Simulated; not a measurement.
# TlIn, PBEsol: a self-consistent calculation at fixed positions

Program: an electronic-structure code (development build), plane waves with its own PAW datasets. The cell is a known structure type with other elements put in, then strained and with its atoms displaced. It was generated, and needn't be a real material.

## Input

Lengths are in Å, energies in eV and positions fractional. Keys for the starting density, mixing and convergence are left out.

```yaml
crystal:
  lattice:
    - [3.815119, -0.052102, 0.026539]
    - [-0.052102, 3.75937, -0.146876]
    - [0.026539, -0.146876, 3.887421]
  atoms:
    - { symbol: Tl, position: [0.000327, 0.014609, 0.965088] }
    - { symbol: In, position: [0.600612, 0.426934, 0.434914] }
kpoints:
  mp_grid: { grid: [5, 5, 5], shift: [0.0, 0.0, 0.0] }
magnetization:
  spin_polarized: false
scf:
  occupations: { method: fermi_dirac }
  lower_state_search: "off"
hamiltonian:
  pseudopotentials: { kind: paw }
  xc: pbesol
basis:
  ecutwfc: 420
```

## Result

- Free energy: -16820.6490 eV per cell, -8410.3245 eV per atom (its zero depends on the PAW datasets)
- Energy extrapolated to zero smearing: -16820.6146 eV per cell
- Valence electrons: 26
- k-points at the start of the run: 63
- Spin: not polarised

Electrons near each atom are the smooth valence density's integral over a sphere (radii in Å: Tl 1.40, In 1.40). The spheres may overlap, only waves up to 11 Å⁻¹ are summed, and the values aren't ionic charges.

| Atom | Electrons |
|---|---|
| Tl 1 | 11.31 |
| In 2 | 11.40 |

Long-wave Fourier components of the smooth valence density, as its integral over the cell times exp(-iG·r), in electrons:

| h k l | d, Å | Re | Im |
|---|---|---|---|
| 0 0 1 | 3.878 | 0.11 | -1.73 |
| 1 0 0 | 3.814 | 1.30 | 5.30 |
| 0 1 0 | 3.750 | 0.43 | -4.72 |
| 0 1 -1 | 2.805 | 13.1 | -1.60 |
| 1 0 1 | 2.736 | 12.8 | -0.19 |
| 1 -1 0 | 2.711 | 9.23 | -5.51 |
| 1 0 -1 | 2.703 | 9.37 | -7.21 |
| 1 1 0 | 2.639 | 12.4 | -1.70 |
| 0 1 1 | 2.599 | 9.92 | 5.71 |
| 1 -1 1 | 2.292 | 0.18 | 5.05 |
| 1 1 -1 | 2.229 | -0.20 | 1.61 |
| 1 -1 -1 | 2.158 | 3.94 | 4.68 |
| 1 1 1 | 2.137 | -0.80 | -0.69 |
| 0 0 2 | 1.939 | 6.31 | 4.81 |

This state isn't known to be the ground state.
